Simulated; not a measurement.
# Cd6Pr2N, PBE: a self-consistent calculation at fixed positions

Program: an electronic-structure code (development build), plane waves with its own PAW datasets. The cell is a crystal's, with a point defect. It was generated, and needn't be a real material.

## Input

Lengths are in Å, energies in eV and positions fractional. Keys for the starting density, mixing and convergence are left out.

```yaml
crystal:
  lattice:
    - [3.502449, 5.52232, -0.097926]
    - [3.614977, -5.595281, 0.092011]
    - [0.004062, 0.084566, -4.979286]
  atoms:
    - { symbol: Cd, position: [0.856222, 0.176018, 0.784048] }
    - { symbol: Cd, position: [0.142152, 0.775839, 0.247334] }
    - { symbol: Pr, position: [0.350331, 0.632895, 0.708825] }
    - { symbol: Pr, position: [0.589879, 0.374469, 0.26568] }
    - { symbol: Cd, position: [0.306608, 0.134081, 0.735452] }
    - { symbol: Cd, position: [0.703995, 0.90963, 0.285646] }
    - { symbol: Cd, position: [0.097011, 0.321186, 0.215106] }
    - { symbol: Cd, position: [0.888587, 0.682911, 0.735292] }
    - { symbol: "N", position: [0.011695, 0.485739, 0.437505] }
kpoints:
  mp_grid: { grid: [3, 3, 4], shift: [0.0, 0.0, 0.0] }
magnetization:
  spin_polarized: false
scf:
  occupations: { method: fermi_dirac }
  lower_state_search: "off"
hamiltonian:
  pseudopotentials: { kind: paw }
  xc: pbe
basis:
  ecutwfc: 420
```

## Result

- Free energy: -63777.0860 eV per cell, -7086.3429 eV per atom (its zero depends on the PAW datasets)
- Energy extrapolated to zero smearing: -63776.6141 eV per cell
- Valence electrons: 151
- k-points at the start of the run: 19
- Spin: not polarised

Electrons near each atom are the smooth valence density's integral over a sphere (radii in Å: Cd 1.40, Pr 1.40, N 1.02). The spheres may overlap, only waves up to 11 Å⁻¹ are summed, and the values aren't ionic charges.

| Atom | Electrons |
|---|---|
| Cd 1 | 18.79 |
| Cd 2 | 19.00 |
| Pr 3 | 10.50 |
| Pr 4 | 10.44 |
| Cd 5 | 18.80 |
| Cd 6 | 18.79 |
| Cd 7 | 19.49 |
| Cd 8 | 18.85 |
| N 9 | 5.09 |

Long-wave Fourier components of the smooth valence density, as its integral over the cell times exp(-iG·r), in electrons:

| h k l | d, Å | Re | Im |
|---|---|---|---|
| 0 1 0 | 6.049 | 4.23 | -1.94 |
| 1 0 0 | 5.938 | 29.1 | -1.36 |
| 1 -1 0 | 5.556 | -2.70 | 5.36 |
| 0 0 1 | 4.977 | -6.62 | -1.57 |
| 0 1 -1 | 3.875 | -7.61 | -12.3 |
| 1 0 1 | 3.853 | -0.36 | -2.48 |
| 0 1 1 | 3.812 | 12.3 | -4.51 |
| 1 0 -1 | 3.777 | 7.44 | 0.46 |
| 1 -1 1 | 3.772 | 19.4 | 10.8 |
| 1 -1 -1 | 3.646 | -17.7 | -3.49 |
| 1 1 0 | 3.558 | -14.2 | 10.0 |
| 1 -2 0 | 3.313 | -17.3 | 13.4 |
| 2 -1 0 | 3.258 | -30.3 | 8.32 |
| 0 2 0 | 3.025 | -31.4 | -6.57 |

This state isn't known to be the ground state.
